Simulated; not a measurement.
# Cl5IrB2, a composed functional: a self-consistent calculation at fixed positions

Program: an electronic-structure code (development build), plane waves with its own PAW datasets. The cell is a crystal's, with a point defect. It was generated, and needn't be a real material.

## Input

Lengths are in Å, energies in eV and positions fractional. Keys for the starting density, mixing and convergence are left out.

```yaml
crystal:
  lattice:
    - [2.953799, 5.093652, -0.005345]
    - [-3.004162, 5.122729, 0.017332]
    - [-0.02443, 0.007456, 6.455118]
  atoms:
    - { symbol: Cl, position: [0.030675, 0.323805, 0.219208] }
    - { symbol: Cl, position: [0.634306, 0.417306, 0.725691] }
    - { symbol: Cl, position: [0.664691, 0.009358, 0.237151] }
    - { symbol: Ir, position: [0.004388, 0.654147, 0.743346] }
    - { symbol: Cl, position: [0.299686, 0.656134, 0.256244] }
    - { symbol: Cl, position: [0.368725, 0.919221, 0.769061] }
    - { symbol: B, position: [0.323994, 0.348864, 0.270879] }
    - { symbol: B, position: [0.673945, 0.696097, 0.756648] }
kpoints:
  mp_grid: { grid: [2, 2, 2], shift: [0, 0, 0] }
magnetization:
  spin_polarized: false
scf:
  occupations: { method: gaussian, width: 0.1531 }
hamiltonian:
  pseudopotentials: { kind: paw }
  xc:
    exchange: pbe
    correlation: pbe
    exx: { coeff: 0.414, omega: 0.101 }
basis:
  ecutwfc: 420
```

## Result

The hybrid ran on the mesh above. Its free energy and density were then corrected to a 4×4×3 mesh, by adding the change that a PBE run showed between the two meshes.

- Free energy: -17652.8524 eV per cell, -2206.6066 eV per atom (its zero depends on the PAW datasets)
- Valence electrons: 58
- k-points at the start of the run: 8
- Spin: not polarised

Electrons near each atom are the smooth valence density's integral over a sphere (radii in Å: Cl 1.28, Ir 1.40, B 1.15). The spheres may overlap, only waves up to 11 Å⁻¹ are summed, and the values aren't ionic charges.

| Atom | Electrons |
|---|---|
| Cl 1 | 6.28 |
| Cl 2 | 6.40 |
| Cl 3 | 6.17 |
| Ir 4 | 15.93 |
| Cl 5 | 6.33 |
| Cl 6 | 6.53 |
| B 7 | 2.87 |
| B 8 | 3.94 |

Long-wave Fourier components of the smooth valence density, as its integral over the cell times exp(-iG·r), in electrons:

| h k l | d, Å | Re | Im |
|---|---|---|---|
| 0 0 1 | 6.455 | 0.39 | 9.16 |
| 0 1 0 | 5.168 | -9.81 | 11.2 |
| 1 0 0 | 5.125 | 5.44 | -1.43 |
| 1 1 0 | 5.108 | -6.86 | 6.80 |
| 0 1 1 | 4.050 | -12.3 | -7.31 |
| 1 0 -1 | 4.024 | 4.67 | -5.74 |
| 0 1 -1 | 4.019 | 15.5 | 6.14 |
| 1 1 1 | 4.010 | -1.16 | -4.91 |
| 1 0 1 | 4.003 | -3.93 | 4.90 |
| 1 1 -1 | 4.001 | -1.72 | 2.20 |
| 0 0 2 | 3.228 | -31.8 | -2.40 |
| 1 -1 0 | 2.979 | -11.1 | -3.40 |
| 1 2 0 | 2.969 | -9.64 | -5.71 |
| 2 1 0 | 2.944 | -10.8 | 5.43 |

This state isn't known to be the ground state.
